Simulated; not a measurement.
# Zn3Tl, PBE: a self-consistent calculation at fixed positions

Program: an electronic-structure code (development build), plane waves with its own PAW datasets. The cell is a known structure type with other elements put in, then strained and with its atoms displaced. It was generated, and needn't be a real material.

## Input

Lengths are in Å, energies in eV and positions fractional. Keys for the starting density, mixing and convergence are left out.

```yaml
crystal:
  lattice:
    - [4.259935, -0.04431, 0.044029]
    - [-0.04431, 4.325742, -0.027695]
    - [0.044029, -0.027695, 4.265443]
  atoms:
    - { symbol: Zn, position: [0.029224, 0.478765, 0.497146] }
    - { symbol: Zn, position: [0.496539, 0.002149, 0.491004] }
    - { symbol: Zn, position: [0.486698, 0.478558, 0.000596] }
    - { symbol: Tl, position: [0.984193, 0.002144, 0.039095] }
kpoints:
  mp_grid: { grid: [4, 4, 4], shift: [0.0, 0.5, 0.5] }
magnetization:
  spin_polarized: false
scf:
  occupations: { method: fermi_dirac }
  lower_state_search: "off"
hamiltonian:
  pseudopotentials: { kind: paw }
  xc: pbe
basis:
  ecutwfc: 420
```

## Result

- Free energy: -21400.3268 eV per cell, -5350.0817 eV per atom (its zero depends on the PAW datasets)
- Energy extrapolated to zero smearing: -21400.3016 eV per cell
- Valence electrons: 49
- k-points at the start of the run: 32
- Spin: not polarised

Electrons near each atom are the smooth valence density's integral over a sphere (radii in Å: Zn 1.40, Tl 1.40). The spheres may overlap, only waves up to 11 Å⁻¹ are summed, and the values aren't ionic charges.

| Atom | Electrons |
|---|---|
| Zn 1 | 11.05 |
| Zn 2 | 11.04 |
| Zn 3 | 11.04 |
| Tl 4 | 11.35 |

Long-wave Fourier components of the smooth valence density, as its integral over the cell times exp(-iG·r), in electrons:

| h k l | d, Å | Re | Im |
|---|---|---|---|
| 0 1 0 | 4.325 | -0.39 | -2.90 |
| 0 0 1 | 4.264 | -0.86 | -3.01 |
| 1 0 0 | 4.259 | -0.76 | -1.93 |
| 1 -1 0 | 3.066 | -1.06 | 2.72 |
| 0 1 -1 | 3.056 | -1.60 | 2.03 |
| 1 0 1 | 3.045 | -1.41 | 0.37 |
| 0 1 1 | 3.018 | -1.74 | -1.97 |
| 1 1 0 | 3.004 | -1.71 | 2.79 |
| 1 0 -1 | 2.983 | -1.72 | 2.98 |
| 1 -1 1 | 2.518 | 27.8 | -2.68 |
| 1 1 1 | 2.462 | 27.4 | 0.99 |
| 1 -1 -1 | 2.462 | 26.9 | -1.09 |
| 1 1 -1 | 2.449 | 27.0 | 2.50 |
| 0 2 0 | 2.162 | 24.2 | 3.29 |

This state isn't known to be the ground state.
